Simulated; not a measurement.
# H2Y2C, r2SCAN: a self-consistent calculation at fixed positions

Program: an electronic-structure code (development build), plane waves with its own PAW datasets. The cell matches entry 1531885 of the Crystallography Open Database, at 0.985 times its volume per atom.

## Input

Lengths are in Å, energies in eV and positions fractional. Keys for the starting density, mixing and convergence are left out.

```yaml
crystal:
  lattice:
    - [1.818731, 3.150133, 0.0]
    - [-1.818731, 3.150133, 0.0]
    - [0.0, 0.0, 5.967545]
  atoms:
    - { symbol: H, position: [0.3333, 0.3334, 0.607] }
    - { symbol: H, position: [0.6667, 0.6666, 0.393] }
    - { symbol: "Y", position: [0.3333, 0.3334, 0.2265] }
    - { symbol: "Y", position: [0.6667, 0.6666, 0.7735] }
    - { symbol: C, position: [0.0, 0.0, 0.0] }
kpoints:
  mp_grid: { grid: [6, 6, 3], shift: [0.0, 0.0, 0.0] }
magnetization:
  spin_polarized: false
scf:
  occupations: { method: gaussian, width: 0.1455 }
  lower_state_search: "off"
hamiltonian:
  pseudopotentials: { kind: paw }
  xc: r2scan
basis:
  ecutwfc: 500
```

## Result

- Free energy: -8006.4356 eV per cell, -1601.2871 eV per atom (its zero depends on the PAW datasets)
- Energy extrapolated to zero smearing: -8006.4346 eV per cell
- Valence electrons: 28
- k-points at the start of the run: 34
- Spin: not polarised

Electrons near each atom are the smooth valence density's integral over a sphere (radii in Å: H 0.66, Y 1.40, C 1.06). The spheres may overlap, only waves up to 11 Å⁻¹ are summed, and the values aren't ionic charges.

| Atom | Electrons |
|---|---|
| H 1 | 0.70 |
| H 2 | 0.70 |
| Y 3 | 8.94 |
| Y 4 | 8.94 |
| C 5 | 3.72 |

Long-wave Fourier components of the smooth valence density, as its integral over the cell times exp(-iG·r), in electrons:

| h k l | d, Å | Re | Im |
|---|---|---|---|
| 0 0 1 | 5.968 | 4.90 | 0.00 |
| 0 1 0 | 3.150 | -3.75 | 0.00 |
| 1 1 0 | 3.150 | -3.75 | 0.00 |
| 1 0 0 | 3.150 | -3.75 | 0.00 |
| 0 0 2 | 2.984 | -7.17 | 0.00 |
| 0 1 1 | 2.786 | -5.25 | 0.00 |
| 0 1 -1 | 2.786 | 9.69 | 0.00 |
| 1 1 1 | 2.786 | 9.70 | 0.00 |
| 1 1 -1 | 2.786 | -5.26 | 0.00 |
| 1 0 1 | 2.786 | -5.26 | 0.00 |
| 1 0 -1 | 2.786 | 9.70 | 0.00 |
| 0 1 2 | 2.166 | 1.84 | 0.00 |
| 0 1 -2 | 2.166 | 7.05 | 0.00 |
| 1 0 2 | 2.166 | 1.84 | 0.00 |

This state isn't known to be the ground state.
